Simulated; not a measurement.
# Ag2Fe2S4, r2SCAN: a self-consistent calculation at fixed positions

Program: an electronic-structure code (development build), plane waves with its own PAW datasets. The cell matches entry 9004979 of the Crystallography Open Database, at 0.996 times its volume per atom.

## Input

Lengths are in Å, energies in eV and positions fractional. Keys for the starting density, mixing and convergence are left out.

```yaml
crystal:
  lattice:
    - [-2.71452618, 2.71452618, 5.41592183]
    - [2.71452618, -2.71452618, 5.41592183]
    - [2.71452618, 2.71452618, -5.41592183]
  atoms:
    - { symbol: Ag, position: [0.0, 0.0, 0.0] }
    - { symbol: Ag, position: [0.75, 0.25, 0.5] }
    - { symbol: Fe, position: [0.5, 0.5, 0.0] }
    - { symbol: Fe, position: [0.25, 0.75, 0.5] }
    - { symbol: S, position: [0.375, 0.4107, 0.5357] }
    - { symbol: S, position: [0.5893, 0.125, 0.9643] }
    - { symbol: S, position: [0.875, 0.8393, 0.4643] }
    - { symbol: S, position: [0.1607, 0.625, 0.0357] }
kpoints:
  mp_grid: { grid: [4, 4, 5], shift: [0.0, 0.0, 0.5] }
magnetization:
  spin_polarized: false
scf:
  occupations: { method: fermi_dirac }
  lower_state_search: "off"
hamiltonian:
  pseudopotentials: { kind: paw }
  xc: r2scan
basis:
  ecutwfc: 500
```

## Result

- Free energy: -27803.2407 eV per cell, -3475.4051 eV per atom (its zero depends on the PAW datasets)
- Energy extrapolated to zero smearing: -27803.1282 eV per cell
- Valence electrons: 94
- k-points at the start of the run: 27
- Spin: not polarised

Electrons near each atom are the smooth valence density's integral over a sphere (radii in Å: Ag 1.40, Fe 1.40, S 1.32). The spheres may overlap, only waves up to 11 Å⁻¹ are summed, and the values aren't ionic charges.

| Atom | Electrons |
|---|---|
| Ag 1 | 18.14 |
| Ag 2 | 18.14 |
| Fe 3 | 15.85 |
| Fe 4 | 15.85 |
| S 5 | 5.47 |
| S 6 | 5.47 |
| S 7 | 5.47 |
| S 8 | 5.47 |

Long-wave Fourier components of the smooth valence density, as its integral over the cell times exp(-iG·r), in electrons:

| h k l | d, Å | Re | Im |
|---|---|---|---|
| 0 1 0 | 4.854 | 0.81 | -0.81 |
| 0 1 -1 | 4.854 | 0.81 | 0.81 |
| 1 0 0 | 4.854 | 0.81 | 0.81 |
| 1 0 -1 | 4.854 | 0.81 | -0.81 |
| 0 2 -1 | 3.132 | 49.3 | -10.9 |
| 1 1 0 | 3.132 | 49.3 | 10.9 |
| 1 1 -2 | 3.132 | 49.3 | 10.9 |
| 2 0 -1 | 3.132 | 49.3 | -10.9 |
| 1 2 -2 | 3.006 | 2.10 | -2.10 |
| 1 2 -1 | 3.006 | 2.10 | 2.10 |
| 2 1 -2 | 3.006 | 2.10 | 2.10 |
| 2 1 -1 | 3.006 | 2.10 | -2.10 |
| 1 -1 1 | 2.715 | 36.8 | 0.00 |
| 1 -1 -1 | 2.715 | 36.8 | 0.00 |

This state isn't known to be the ground state.
